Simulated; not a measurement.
# Be2K2F8Rb, a composed functional: a self-consistent calculation at fixed positions

Program: an electronic-structure code (development build), plane waves with its own PAW datasets. The cell is a known structure type with other elements put in, then strained and with its atoms displaced. It was generated, and needn't be a real material.

## Input

Lengths are in Å, energies in eV and positions fractional. Keys for the starting density, mixing and convergence are left out.

```yaml
crystal:
  lattice:
    - [5.61877, 0.091664, -0.037019]
    - [-2.730001, 4.866452, -0.069881]
    - [-2.829297, 1.463739, 6.837488]
  atoms:
    - { symbol: Be, position: [0.395146, 0.5676, 0.246835] }
    - { symbol: Be, position: [0.579364, 0.405818, 0.743143] }
    - { symbol: K, position: [0.213469, 0.805509, 0.633617] }
    - { symbol: K, position: [0.848487, 0.240609, 0.413804] }
    - { symbol: F, position: [0.375479, 0.657707, 0.992828] }
    - { symbol: F, position: [0.640507, 0.32429, 0.00255] }
    - { symbol: Rb, position: [0.022753, 0.024056, 0.982034] }
    - { symbol: F, position: [0.283334, 0.713238, 0.290129] }
    - { symbol: F, position: [0.312256, 0.280558, 0.291188] }
    - { symbol: F, position: [0.752321, 0.753802, 0.278007] }
    - { symbol: F, position: [0.745048, 0.285178, 0.722025] }
    - { symbol: F, position: [0.308506, 0.313233, 0.735303] }
    - { symbol: F, position: [0.733742, 0.701795, 0.712081] }
kpoints:
  mp_grid: { grid: [4, 4, 3], shift: [0.0, 0.5, 0.5] }
magnetization:
  spin_polarized: false
scf:
  occupations: { method: fermi_dirac, width: 0.0358 }
  lower_state_search: "off"
hamiltonian:
  pseudopotentials: { kind: paw }
  xc: { exchange: r2scan, correlation: pbe }
basis:
  ecutwfc: 500
```

## Result

- Free energy: -13041.3823 eV per cell, -1003.1833 eV per atom (its zero depends on the PAW datasets)
- Energy extrapolated to zero smearing: -13041.3423 eV per cell
- Valence electrons: 87
- k-points at the start of the run: 24
- Spin: not polarised

Electrons near each atom are the smooth valence density's integral over a sphere (radii in Å: Be 1.31, K 1.40, F 0.96, Rb 1.40). The spheres may overlap, only waves up to 11 Å⁻¹ are summed, and the values aren't ionic charges.

| Atom | Electrons |
|---|---|
| Be 1 | 6.26 |
| Be 2 | 7.71 |
| K 3 | 7.83 |
| K 4 | 7.82 |
| F 5 | 6.65 |
| F 6 | 6.61 |
| Rb 7 | 7.53 |
| F 8 | 6.85 |
| F 9 | 6.86 |
| F 10 | 6.69 |
| F 11 | 6.85 |
| F 12 | 6.88 |
| F 13 | 6.84 |

Long-wave Fourier components of the smooth valence density, as its integral over the cell times exp(-iG·r), in electrons:

| h k l | d, Å | Re | Im |
|---|---|---|---|
| 0 0 1 | 6.845 | 1.21 | 3.00 |
| 0 1 0 | 4.813 | -7.62 | -1.52 |
| 1 0 0 | 4.774 | -5.50 | -0.63 |
| 1 -1 -1 | 4.675 | -2.06 | 0.75 |
| 1 0 -1 | 4.506 | -0.24 | -0.94 |
| 0 1 1 | 4.367 | 4.37 | -1.78 |
| 1 -1 0 | 4.367 | 5.76 | -0.19 |
| 0 1 -1 | 3.614 | -5.89 | 0.69 |
| 1 0 1 | 3.510 | -10.6 | -0.69 |
| 1 -1 -2 | 3.497 | -3.64 | 1.05 |
| 0 0 2 | 3.422 | -15.2 | 2.72 |
| 1 0 -2 | 3.205 | 5.95 | -0.06 |
| 1 -1 1 | 3.134 | 13.5 | -1.31 |
| 0 1 2 | 3.095 | 13.0 | -3.80 |

This state isn't known to be the ground state.
